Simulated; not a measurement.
# Ge2Tb2F12, PBE: a self-consistent calculation at fixed positions

Program: an electronic-structure code (development build), plane waves with its own PAW datasets. The cell is a known structure type with other elements put in, at an estimated volume. It was generated, and needn't be a real material.

## Input

Lengths are in Å, energies in eV and positions fractional. Keys for the starting density, mixing and convergence are left out.

```yaml
crystal:
  lattice:
    - [6.652416, 0.0, 0.0]
    - [0.0, 5.282472, 0.0]
    - [-2.888482, 0.0, 6.415483]
  atoms:
    - { symbol: Ge, position: [0.75, 0.031, 0.25] }
    - { symbol: Ge, position: [0.25, 0.969, 0.75] }
    - { symbol: Tb, position: [0.75, 0.48265, 0.75] }
    - { symbol: Tb, position: [0.25, 0.51735, 0.25] }
    - { symbol: F, position: [0.6795, 0.205, 0.9173] }
    - { symbol: F, position: [0.8205, 0.205, 0.5827] }
    - { symbol: F, position: [0.3205, 0.795, 0.0827] }
    - { symbol: F, position: [0.1795, 0.795, 0.4173] }
    - { symbol: F, position: [0.9184, 0.6849, 0.0332] }
    - { symbol: F, position: [0.5816, 0.6849, 0.4668] }
    - { symbol: F, position: [0.0816, 0.3151, 0.9668] }
    - { symbol: F, position: [0.4184, 0.3151, 0.5332] }
    - { symbol: F, position: [0.5101, 0.6842, 0.8082] }
    - { symbol: F, position: [0.9899, 0.6842, 0.6918] }
    - { symbol: F, position: [0.4899, 0.3158, 0.1918] }
    - { symbol: F, position: [0.0101, 0.3158, 0.3082] }
kpoints:
  mp_grid: { grid: [3, 4, 3], shift: [0.0, 0.0, 0.0] }
magnetization:
  spin_polarized: false
scf:
  occupations: { method: tetrahedron }
  lower_state_search: "off"
hamiltonian:
  pseudopotentials: { kind: paw }
  xc: pbe
basis:
  ecutwfc: 420
```

## Result

- Free energy: -38174.7858 eV per cell, -2385.9241 eV per atom (its zero depends on the PAW datasets)
- Valence electrons: 150
- k-points at the start of the run: 15
- Spin: not polarised

Electrons near each atom are the smooth valence density's integral over a sphere (radii in Å: Ge 1.40, Tb 1.40, F 0.96). The spheres may overlap, only waves up to 11 Å⁻¹ are summed, and the values aren't ionic charges.

| Atom | Electrons |
|---|---|
| Ge 1 | 12.15 |
| Ge 2 | 12.15 |
| Tb 3 | 17.29 |
| Tb 4 | 17.29 |
| F 5 | 6.68 |
| F 6 | 6.68 |
| F 7 | 6.68 |
| F 8 | 6.68 |
| F 9 | 6.70 |
| F 10 | 6.70 |
| F 11 | 6.70 |
| F 12 | 6.70 |
| F 13 | 6.70 |
| F 14 | 6.70 |
| F 15 | 6.70 |
| F 16 | 6.70 |

Long-wave Fourier components of the smooth valence density, as its integral over the cell times exp(-iG·r), in electrons:

| h k l | d, Å | Re | Im |
|---|---|---|---|
| 1 0 -1 | 5.738 | 21.8 | 0.00 |
| 0 1 0 | 5.282 | -21.3 | 0.00 |
| 0 1 1 | 4.078 | -5.77 | 0.00 |
| 0 1 -1 | 4.078 | 5.77 | 0.00 |
| 1 1 0 | 3.984 | 15.9 | 0.00 |
| 1 -1 0 | 3.984 | -15.9 | 0.00 |
| 1 1 -1 | 3.886 | -51.5 | 0.00 |
| 1 -1 -1 | 3.886 | -51.5 | 0.00 |
| 1 0 1 | 3.712 | -12.3 | 0.00 |
| 0 0 2 | 3.208 | -28.3 | 0.00 |
| 1 1 1 | 3.037 | 32.0 | 0.00 |
| 1 -1 1 | 3.037 | 32.0 | 0.00 |
| 2 0 0 | 3.033 | -22.8 | 0.00 |
| 1 1 -2 | 2.911 | -16.9 | 0.00 |

A later search on this cell and these settings reached a state 1.8 meV per atom lower, so the state above isn't the ground state.
